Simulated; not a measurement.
# Ir2C2, a composed functional: a self-consistent calculation at fixed positions

Program: an electronic-structure code (development build), plane waves with its own PAW datasets. The cell is a known structure type with other elements put in, then strained and with its atoms displaced. It was generated, and needn't be a real material.

## Input

Lengths are in Å, energies in eV and positions fractional. Keys for the starting density, mixing and convergence are left out.

```yaml
crystal:
  lattice:
    - [-1.887197, 2.864555, 2.41855]
    - [3.778164, 0.021259, -0.022331]
    - [1.919678, 2.919035, -2.458028]
  atoms:
    - { symbol: Ir, position: [0.242257, 0.982988, 0.234948] }
    - { symbol: Ir, position: [0.770311, 0.994434, 0.759514] }
    - { symbol: C, position: [0.357038, 0.378836, 0.606374] }
    - { symbol: C, position: [0.612477, 0.629597, 0.38425] }
kpoints:
  mp_grid: { grid: [5, 6, 5], shift: [0.0, 0.0, 0.5] }
magnetization:
  spin_polarized: false
scf:
  occupations: { method: fermi_dirac, width: 0.0771 }
  lower_state_search: "off"
hamiltonian:
  pseudopotentials: { kind: paw }
  xc: { exchange: b88, correlation: none }
basis:
  ecutwfc: 420
```

## Result

- Free energy: -24177.3118 eV per cell, -6044.3280 eV per atom (its zero depends on the PAW datasets)
- Energy extrapolated to zero smearing: -24177.2815 eV per cell
- Valence electrons: 42
- k-points at the start of the run: 76
- Spin: not polarised

Electrons near each atom are the smooth valence density's integral over a sphere (radii in Å: Ir 1.40, C 1.06). The spheres may overlap, only waves up to 11 Å⁻¹ are summed, and the values aren't ionic charges.

| Atom | Electrons |
|---|---|
| Ir 1 | 15.76 |
| Ir 2 | 15.77 |
| C 3 | 4.57 |
| C 4 | 4.52 |

Long-wave Fourier components of the smooth valence density, as its integral over the cell times exp(-iG·r), in electrons:

| h k l | d, Å | Re | Im |
|---|---|---|---|
| 0 0 1 | 3.743 | -2.37 | -0.09 |
| 1 0 0 | 3.693 | -1.67 | -0.43 |
| 0 1 1 | 3.179 | 7.22 | 0.24 |
| 1 -1 0 | 3.147 | 5.87 | 0.43 |
| 1 -1 -1 | 2.998 | 16.1 | -2.88 |
| 0 1 0 | 2.964 | 16.2 | 1.47 |
| 1 0 1 | 2.892 | -14.4 | 1.00 |
| 1 0 -1 | 2.427 | 15.8 | -0.88 |
| 0 1 2 | 2.099 | -14.4 | -1.36 |
| 1 1 1 | 2.070 | -13.6 | -0.74 |
| 1 -1 1 | 2.069 | -14.1 | 0.80 |
| 2 -1 0 | 2.064 | -13.7 | 1.40 |
| 1 -1 -2 | 1.945 | 1.56 | -0.15 |
| 2 -1 -1 | 1.924 | 0.92 | -0.08 |

This state isn't known to be the ground state.
